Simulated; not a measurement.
# V2Na2N2, PBE with spin-orbit coupling: a self-consistent calculation at fixed positions

Program: an electronic-structure code (development build), plane waves with its own PAW datasets. The cell is a known structure type with other elements put in, at an estimated volume. It was generated, and needn't be a real material.

## Input

Lengths are in Å, energies in eV and positions fractional. Keys for the starting density, mixing and convergence are left out.

```yaml
crystal:
  lattice:
    - [1.511524, 2.618032, 0.0]
    - [-1.511524, 2.618032, 0.0]
    - [0.0, 0.0, 9.886127]
  atoms:
    - { symbol: V, position: [0.0, 0.0, 4.0e-05], spin: 2, spin_axis: [0.0, 0.0, 1.0] }
    - { symbol: V, position: [0.0, 0.0, 0.50004], spin: -2, spin_axis: [0.0, 0.0, 1.0] }
    - { symbol: Na, position: [0.3333, 0.3334, 0.2466] }
    - { symbol: Na, position: [0.6666, 0.6667, 0.7466] }
    - { symbol: "N", position: [0.6667, 0.6666, 0.098] }
    - { symbol: "N", position: [0.3334, 0.3333, 0.598] }
kpoints:
  mp_grid: { grid: [7, 7, 2], shift: [0.0, 0.0, 0.0] }
magnetization:
  noncollinear: true
  spin_orbit: true
scf:
  occupations: { method: fermi_dirac }
hamiltonian:
  pseudopotentials: { kind: paw_fr }
  xc: pbe
basis:
  ecutwfc: 420
```

## Result

- Free energy: -9566.6241 eV per cell, -1594.4373 eV per atom (its zero depends on the PAW datasets)
- Energy extrapolated to zero smearing: -9566.5474 eV per cell
- Valence electrons: 54
- k-points at the start of the run: 56
- Spin: spinor wavefunctions
- Total spin moment of the cell: about (0.0, 0.0, 0.0) μB

Electrons near each atom are the smooth valence density's integral over a sphere (radii in Å: V 1.40, Na 1.40, N 1.02). The spheres may overlap, only waves up to 11 Å⁻¹ are summed, and the values aren't ionic charges. The spin moments are the program's own, under a smooth weight round each atom that overlaps its neighbours', so an atom can show some of a neighbour's spin and they needn't add up to the total.

| Atom | Electrons | Spin moment (x, y, z), μB |
|---|---|---|
| V 1 | 12.51 | 0.00, 0.00, 0.74 |
| V 2 | 12.51 | 0.00, 0.00, -0.74 |
| Na 3 | 8.67 | 0.00, 0.00, -0.01 |
| Na 4 | 8.67 | 0.00, 0.00, 0.01 |
| N 5 | 4.91 | 0.00, 0.00, 0.08 |
| N 6 | 4.91 | 0.00, 0.00, -0.08 |

Long-wave Fourier components of the smooth valence density, as its integral over the cell times exp(-iG·r), in electrons:

| h k l | d, Å | Re | Im |
|---|---|---|---|
| 0 0 2 | 4.943 | 8.79 | -8.94 |
| 0 1 0 | 2.618 | 5.48 | 0.00 |
| 1 0 0 | 2.618 | 5.48 | 0.00 |
| 1 1 0 | 2.618 | 5.49 | 0.00 |
| 0 1 1 | 2.531 | -7.73 | 3.84 |
| 0 1 -1 | 2.531 | 7.73 | 3.84 |
| 1 0 1 | 2.531 | -7.73 | 3.84 |
| 1 0 -1 | 2.531 | 7.73 | 3.84 |
| 1 1 1 | 2.531 | 7.73 | -3.84 |
| 1 1 -1 | 2.531 | -7.73 | -3.84 |
| 0 0 4 | 2.471 | 21.7 | -2.52 |
| 0 1 2 | 2.314 | 18.3 | 2.60 |
| 0 1 -2 | 2.314 | 18.3 | -2.60 |
| 1 0 2 | 2.314 | 18.3 | 2.60 |

This state isn't known to be the ground state.
